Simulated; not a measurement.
# Pt4Yb2, PBE: a self-consistent calculation at fixed positions

Program: an electronic-structure code (development build), plane waves with its own PAW datasets. The cell matches entry 2310949 of the Crystallography Open Database, at 0.987 times its volume per atom.

## Input

Lengths are in Å, energies in eV and positions fractional. Keys for the starting density, mixing and convergence are left out.

```yaml
crystal:
  lattice:
    - [0.0, 3.67470016, 3.67470016]
    - [3.67470016, 0.0, 3.67470016]
    - [3.67470016, 3.67470016, 0.0]
  atoms:
    - { symbol: Pt, position: [0.625, 0.625, 0.625] }
    - { symbol: Pt, position: [0.125, 0.625, 0.625] }
    - { symbol: Pt, position: [0.625, 0.625, 0.125] }
    - { symbol: Pt, position: [0.625, 0.125, 0.625] }
    - { symbol: Yb, position: [0.0, 0.0, 0.0] }
    - { symbol: Yb, position: [0.25, 0.25, 0.25] }
kpoints:
  mp_grid: { grid: [4, 4, 4], shift: [0.0, 0.0, 0.0] }
magnetization:
  spin_polarized: true
scf:
  occupations: { method: fermi_dirac }
hamiltonian:
  pseudopotentials: { kind: paw }
  xc: pbe
basis:
  ecutwfc: 420
```

## Result

- Free energy: -77687.2711 eV per cell, -12947.8785 eV per atom (its zero depends on the PAW datasets)
- Energy extrapolated to zero smearing: -77687.1268 eV per cell
- Valence electrons: 120
- k-points at the start of the run: 8
- Spin: collinear, with every site's spin moment under 0.01 μB

Electrons near each atom are the smooth valence density's integral over a sphere (radii in Å: Pt 1.40, Yb 1.40). The spheres may overlap, only waves up to 11 Å⁻¹ are summed, and the values aren't ionic charges.

| Atom | Electrons |
|---|---|
| Pt 1 | 17.42 |
| Pt 2 | 17.42 |
| Pt 3 | 17.42 |
| Pt 4 | 17.42 |
| Yb 5 | 22.24 |
| Yb 6 | 22.24 |

Long-wave Fourier components of the smooth valence density, as its integral over the cell times exp(-iG·r), in electrons:

| h k l | d, Å | Re | Im |
|---|---|---|---|
| 0 0 1 | 4.243 | -0.17 | 0.17 |
| 0 1 0 | 4.243 | -0.17 | 0.17 |
| 1 0 0 | 4.243 | -0.17 | 0.17 |
| 1 1 1 | 4.243 | -0.17 | -0.17 |
| 0 1 -1 | 2.598 | 29.8 | 0.00 |
| 1 0 -1 | 2.598 | 29.8 | 0.00 |
| 1 1 2 | 2.598 | 29.8 | 0.00 |
| 1 2 1 | 2.598 | 29.8 | 0.00 |
| 1 -1 0 | 2.598 | 29.8 | 0.00 |
| 2 1 1 | 2.598 | 29.8 | 0.00 |
| 0 1 2 | 2.216 | 23.8 | 23.8 |
| 0 2 1 | 2.216 | 23.8 | 23.8 |
| 1 0 2 | 2.216 | 23.8 | 23.8 |
| 1 1 -1 | 2.216 | 23.8 | -23.8 |

This state isn't known to be the ground state.
